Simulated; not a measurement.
# TaB, PBE: a self-consistent calculation at fixed positions

Program: an electronic-structure code (development build), plane waves with its own PAW datasets. The cell is a known structure type with other elements put in, at an estimated volume. It was generated, and needn't be a real material.

## Input

Lengths are in Å, energies in eV and positions fractional. Keys for the starting density, mixing and convergence are left out.

```yaml
crystal:
  lattice:
    - [0.0, 2.239337, 2.239337]
    - [2.239337, 0.0, 2.239337]
    - [2.239337, 2.239337, 0.0]
  atoms:
    - { symbol: Ta, position: [0.0, 0.0, 0.0] }
    - { symbol: B, position: [0.5, 0.5, 0.5] }
kpoints:
  mp_grid: { grid: [7, 7, 7], shift: [0.0, 0.0, 0.0] }
magnetization:
  spin_polarized: false
scf:
  occupations: { method: fermi_dirac }
  lower_state_search: "off"
hamiltonian:
  pseudopotentials: { kind: paw }
  xc: pbe
basis:
  ecutwfc: 420
```

## Result

- Free energy: -10089.3876 eV per cell, -5044.6938 eV per atom (its zero depends on the PAW datasets)
- Energy extrapolated to zero smearing: -10089.3833 eV per cell
- Valence electrons: 16
- k-points at the start of the run: 20
- Spin: not polarised

Electrons near each atom are the smooth valence density's integral over a sphere (radii in Å: Ta 1.40, B 1.15). The spheres may overlap, only waves up to 11 Å⁻¹ are summed, and the values aren't ionic charges.

| Atom | Electrons |
|---|---|
| Ta 1 | 11.68 |
| B 2 | 3.39 |

Long-wave Fourier components of the smooth valence density, as the integral over the cell of the density times exp(-iG·r), in electrons:

| h k l | d, Å | Re | Im |
|---|---|---|---|
| 0 0 1 | 2.586 | 4.26 | 0.00 |
| 0 1 0 | 2.586 | 4.26 | 0.00 |
| 1 0 0 | 2.586 | 4.26 | 0.00 |
| 1 1 1 | 2.586 | 4.26 | 0.00 |
| 0 1 1 | 2.239 | 5.07 | 0.00 |
| 1 0 1 | 2.239 | 5.07 | 0.00 |
| 1 1 0 | 2.239 | 5.07 | 0.00 |
| 0 1 -1 | 1.583 | 2.01 | 0.00 |
| 1 0 -1 | 1.583 | 2.01 | 0.00 |
| 1 1 2 | 1.583 | 2.01 | 0.00 |
| 1 -1 0 | 1.583 | 2.01 | 0.00 |
| 1 2 1 | 1.583 | 2.01 | 0.00 |
| 2 1 1 | 1.583 | 2.01 | 0.00 |
| 0 1 2 | 1.350 | 1.05 | 0.00 |

This state isn't known to be the ground state.
